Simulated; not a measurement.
# F4P6Ca4Cu2, r2SCAN: a self-consistent calculation at fixed positions

Program: an electronic-structure code (development build), plane waves with its own PAW datasets. The cell is a known structure type with other elements put in, then strained and with its atoms displaced. It was generated, and needn't be a real material.

## Input

Lengths are in Å, energies in eV and positions fractional. Keys for the starting density, mixing and convergence are left out.

```yaml
crystal:
  lattice:
    - [2.034772, 3.402908, 0.059509]
    - [-1.995458, 3.38021, -0.010147]
    - [0.369377, 0.151127, 21.544578]
  atoms:
    - { symbol: F, position: [0.368021, 0.298813, 0.538369] }
    - { symbol: F, position: [0.636354, 0.620082, 0.042051] }
    - { symbol: F, position: [0.30948, 0.42468, 0.951961] }
    - { symbol: F, position: [0.621983, 0.79407, 0.450673] }
    - { symbol: P, position: [0.326018, 0.357319, 0.756722] }
    - { symbol: P, position: [0.56955, 0.781086, 0.249318] }
    - { symbol: Ca, position: [0.957424, 0.060279, 0.658169] }
    - { symbol: Ca, position: [0.072143, 0.022882, 0.14303] }
    - { symbol: Ca, position: [0.053748, 0.968808, 0.844483] }
    - { symbol: Ca, position: [0.049544, 0.913489, 0.347056] }
    - { symbol: P, position: [0.308335, 0.395038, 0.075343] }
    - { symbol: P, position: [0.543887, 0.74031, 0.578099] }
    - { symbol: P, position: [0.351942, 0.272941, 0.42295] }
    - { symbol: P, position: [0.577618, 0.669158, 0.92502] }
    - { symbol: Cu, position: [0.393726, 0.391412, 0.251598] }
    - { symbol: Cu, position: [0.70254, 0.666966, 0.743725] }
kpoints:
  mp_grid: { grid: [5, 5, 1], shift: [0.5, 0.5, 0.5] }
magnetization:
  spin_polarized: false
scf:
  occupations: { method: fermi_dirac }
  lower_state_search: "off"
hamiltonian:
  pseudopotentials: { kind: paw }
  xc: r2scan
basis:
  ecutwfc: 500
```

## Result

- Free energy: -28339.4732 eV per cell, -1771.2171 eV per atom (its zero depends on the PAW datasets)
- Energy extrapolated to zero smearing: -28339.2892 eV per cell
- Valence electrons: 136
- k-points at the start of the run: 13
- Spin: not polarised

Electrons near each atom are the smooth valence density's integral over a sphere (radii in Å: F 0.96, P 1.39, Ca 1.40, Cu 1.40). The spheres may overlap, only waves up to 11 Å⁻¹ are summed, and the values aren't ionic charges.

| Atom | Electrons |
|---|---|
| F 1 | 6.59 |
| F 2 | 6.61 |
| F 3 | 6.67 |
| F 4 | 6.69 |
| P 5 | 4.76 |
| P 6 | 5.11 |
| Ca 7 | 8.53 |
| Ca 8 | 8.57 |
| Ca 9 | 8.57 |
| Ca 10 | 8.54 |
| P 11 | 4.30 |
| P 12 | 4.11 |
| P 13 | 4.61 |
| P 14 | 4.48 |
| Cu 15 | 19.10 |
| Cu 16 | 18.85 |

Long-wave Fourier components of the smooth valence density, as its integral over the cell times exp(-iG·r), in electrons:

| h k l | d, Å | Re | Im |
|---|---|---|---|
| 0 0 1 | 21.533 | -0.03 | 0.42 |
| 0 0 2 | 10.767 | -25.0 | 0.21 |
| 0 0 3 | 7.178 | 2.88 | -3.06 |
| 0 0 4 | 5.383 | 24.0 | 1.33 |
| 0 0 5 | 4.307 | -6.35 | -0.44 |
| 0 0 6 | 3.589 | -25.7 | -1.22 |
| 1 0 0 | 3.480 | -16.5 | -4.70 |
| 1 0 1 | 3.456 | -19.2 | 5.43 |
| 0 1 0 | 3.447 | -10.1 | 7.32 |
| 1 0 -1 | 3.416 | 25.0 | -12.9 |
| 0 1 -1 | 3.415 | 5.68 | -1.25 |
| 0 1 1 | 3.392 | -24.0 | 3.02 |
| 1 1 0 | 3.391 | 2.66 | 1.55 |
| 1 1 1 | 3.357 | 28.3 | -14.9 |

This state isn't known to be the ground state.
